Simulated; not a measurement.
# ScCo, a composed functional: a self-consistent calculation at fixed positions

Program: an electronic-structure code (development build), plane waves with its own PAW datasets. The cell is a known structure type with other elements put in, then strained and with its atoms displaced. It was generated, and needn't be a real material.

## Input

Lengths are in Å, energies in eV and positions fractional. Keys for the starting density, mixing and convergence are left out.

```yaml
crystal:
  lattice:
    - [3.201345, 0.013142, 0.013843]
    - [0.013142, 3.070337, 0.047208]
    - [0.013843, 0.047208, 3.244973]
  atoms:
    - { symbol: Sc, position: [0.468036, 0.462982, 0.49015] }
    - { symbol: Co, position: [0.019877, 0.998233, 0.016066] }
kpoints:
  mp_grid: { grid: [4, 4, 4], shift: [0, 0, 0] }
magnetization:
  spin_polarized: false
scf:
  occupations: { method: fermi_dirac }
hamiltonian:
  pseudopotentials: { kind: paw }
  xc:
    exchange: pbe
    correlation: pbe
    exx: { coeff: 0.328, omega: 0.111 }
basis:
  ecutwfc: 420
```

## Result

The hybrid ran on the mesh above. Its free energy and density were then corrected to a 6×6×6 mesh, by adding the change that a PBE run showed between the two meshes.

- Free energy: -7259.6200 eV per cell, -3629.8100 eV per atom (its zero depends on the PAW datasets)
- Valence electrons: 28
- k-points at the start of the run: 36
- Spin: not polarised

Electrons near each atom are the smooth valence density's integral over a sphere (radii in Å: Sc 1.40, Co 1.39). The spheres may overlap, only waves up to 11 Å⁻¹ are summed, and the values aren't ionic charges.

| Atom | Electrons |
|---|---|
| Sc 1 | 9.61 |
| Co 2 | 16.66 |

Long-wave Fourier components of the smooth valence density, as its integral over the cell times exp(-iG·r), in electrons:

| h k l | d, Å | Re | Im |
|---|---|---|---|
| 0 0 1 | 3.244 | 6.43 | -1.76 |
| 1 0 0 | 3.201 | 6.51 | -2.98 |
| 0 1 0 | 3.069 | 6.57 | -1.35 |
| 1 0 1 | 2.288 | 14.9 | -1.16 |
| 1 0 -1 | 2.269 | 15.2 | 0.39 |
| 0 1 1 | 2.263 | 15.0 | 0.41 |
| 1 1 0 | 2.225 | 14.5 | 0.73 |
| 1 -1 0 | 2.206 | 14.8 | -1.56 |
| 0 1 -1 | 2.197 | 14.7 | 1.92 |
| 1 1 1 | 1.859 | 5.45 | -3.63 |
| 1 -1 -1 | 1.838 | 5.20 | 0.02 |
| 1 1 -1 | 1.812 | 5.39 | -1.38 |
| 1 -1 1 | 1.811 | 4.91 | -2.13 |
| 0 0 2 | 1.622 | 10.4 | -1.21 |

A later search on this cell and these settings reached a state 59 meV per atom lower, so the state above isn't the ground state.
